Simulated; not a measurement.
# O16Na8Mn8, BLYP: a self-consistent calculation at fixed positions

Program: an electronic-structure code (development build), plane waves with its own PAW datasets. The cell is a slab in vacuum. It was generated, and needn't be a real material.

## Input

Lengths are in Å, energies in eV and positions fractional. Keys for the starting density, mixing and convergence are left out.

```yaml
crystal:
  lattice:
    - [4.778536, 0.0, 0.0]
    - [0.042964, -6.516646, 0.0]
    - [0.0, 0.0, 27.7696865]
  atoms:
    - { symbol: O, position: [0.737668, 0.1869, 0.36641197] }
    - { symbol: O, position: [0.732321, 0.168254, 0.46494345] }
    - { symbol: O, position: [0.651644, 0.172057, 0.57742494] }
    - { symbol: O, position: [0.662191, 0.116152, 0.69063188] }
    - { symbol: O, position: [0.273255, 0.815854, 0.31220042] }
    - { symbol: O, position: [0.243977, 0.831421, 0.41832439] }
    - { symbol: O, position: [0.227188, 0.841127, 0.52010304] }
    - { symbol: O, position: [0.167073, 0.806377, 0.62882046] }
    - { symbol: Na, position: [0.251446, 0.130626, 0.37086969] }
    - { symbol: Na, position: [0.19886, 0.139645, 0.46842652] }
    - { symbol: Na, position: [0.151046, 0.120715, 0.58173329] }
    - { symbol: Na, position: [0.154209, 0.140765, 0.67864822] }
    - { symbol: Na, position: [0.721383, 0.891565, 0.31306268] }
    - { symbol: Na, position: [0.755179, 0.859819, 0.41362263] }
    - { symbol: Na, position: [0.672162, 0.865746, 0.52443432] }
    - { symbol: Na, position: [0.646878, 0.858314, 0.63555068] }
    - { symbol: O, position: [0.721893, 0.579047, 0.36042938] }
    - { symbol: O, position: [0.793086, 0.575887, 0.47857103] }
    - { symbol: O, position: [0.738393, 0.577754, 0.5832086] }
    - { symbol: O, position: [0.669398, 0.573108, 0.69020889] }
    - { symbol: O, position: [0.237543, 0.397779, 0.31715288] }
    - { symbol: O, position: [0.255489, 0.393679, 0.4208106] }
    - { symbol: O, position: [0.235514, 0.429322, 0.52271941] }
    - { symbol: O, position: [0.190933, 0.400092, 0.6357045] }
    - { symbol: Mn, position: [0.270885, 0.624152, 0.36599636] }
    - { symbol: Mn, position: [0.221783, 0.604084, 0.46649271] }
    - { symbol: Mn, position: [0.228199, 0.657476, 0.57417556] }
    - { symbol: Mn, position: [0.163082, 0.59613, 0.69391084] }
    - { symbol: Mn, position: [0.744584, 0.359235, 0.30608916] }
    - { symbol: Mn, position: [0.690627, 0.375451, 0.42115595] }
    - { symbol: Mn, position: [0.674936, 0.389717, 0.52411485] }
    - { symbol: Mn, position: [0.698121, 0.376088, 0.6329247] }
kpoints:
  mp_grid: { grid: [4, 3, 1], shift: [0.5, 0.5, 0.0] }
magnetization:
  spin_polarized: false
scf:
  occupations: { method: methfessel_paxton, width: 0.2619 }
  lower_state_search: "off"
hamiltonian:
  pseudopotentials: { kind: paw }
  xc: blyp
efield:
  axis: 3
  dipole_correction: true
basis:
  ecutwfc: 420
```

## Result

- Free energy: -52266.8998 eV per cell, -1633.3406 eV per atom (its zero depends on the PAW datasets)
- Energy extrapolated to zero smearing: -52266.8622 eV per cell
- Valence electrons: 288
- k-points at the start of the run: 6
- Spin: not polarised

Electrons near each atom are the smooth valence density's integral over a sphere (radii in Å: O 0.95, Na 1.40, Mn 1.40). The spheres may overlap, only waves up to 11 Å⁻¹ are summed, and the values aren't ionic charges.

| Atom | Electrons |
|---|---|
| O 1 | 5.60 |
| O 2 | 5.64 |
| O 3 | 5.59 |
| O 4 | 5.42 |
| O 5 | 5.50 |
| O 6 | 5.64 |
| O 7 | 5.63 |
| O 8 | 5.60 |
| Na 9 | 8.53 |
| Na 10 | 8.57 |
| Na 11 | 8.40 |
| Na 12 | 8.50 |
| Na 13 | 8.37 |
| Na 14 | 8.42 |
| Na 15 | 8.49 |
| Na 16 | 8.48 |
| O 17 | 5.56 |
| O 18 | 5.66 |
| O 19 | 5.59 |
| O 20 | 5.46 |
| O 21 | 5.49 |
| O 22 | 5.68 |
| O 23 | 5.63 |
| O 24 | 5.55 |
| Mn 25 | 14.69 |
| Mn 26 | 15.04 |
| Mn 27 | 14.83 |
| Mn 28 | 13.90 |
| Mn 29 | 14.07 |
| Mn 30 | 14.97 |
| Mn 31 | 14.80 |
| Mn 32 | 14.47 |

Long-wave Fourier components of the smooth valence density, as the integral over the cell of the density times exp(-iG·r), in electrons:

| h k l | d, Å | Re | Im |
|---|---|---|---|
| 0 0 1 | 27.770 | -208 | -2.46 |
| 0 0 2 | 13.885 | 46.0 | 4.01 |
| 0 0 3 | 9.257 | 54.3 | -4.24 |
| 0 0 4 | 6.942 | -39.3 | 3.51 |
| 0 1 0 | 6.517 | -49.8 | -2.74 |
| 0 1 1 | 6.344 | 32.1 | 0.12 |
| 0 1 -1 | 6.344 | 39.3 | 2.11 |
| 0 1 2 | 5.899 | -5.57 | 1.00 |
| 0 1 -2 | 5.899 | -11.3 | 2.77 |
| 0 0 5 | 5.554 | -18.7 | -2.57 |
| 0 1 3 | 5.329 | -6.95 | 0.89 |
| 0 1 -3 | 5.329 | -4.47 | -6.71 |
| 1 0 0 | 4.778 | -8.42 | -1.76 |
| 0 1 4 | 4.751 | 4.53 | -2.76 |

This state isn't known to be the ground state. Spin polarisation was switched off, and a magnetic state may lie much lower.
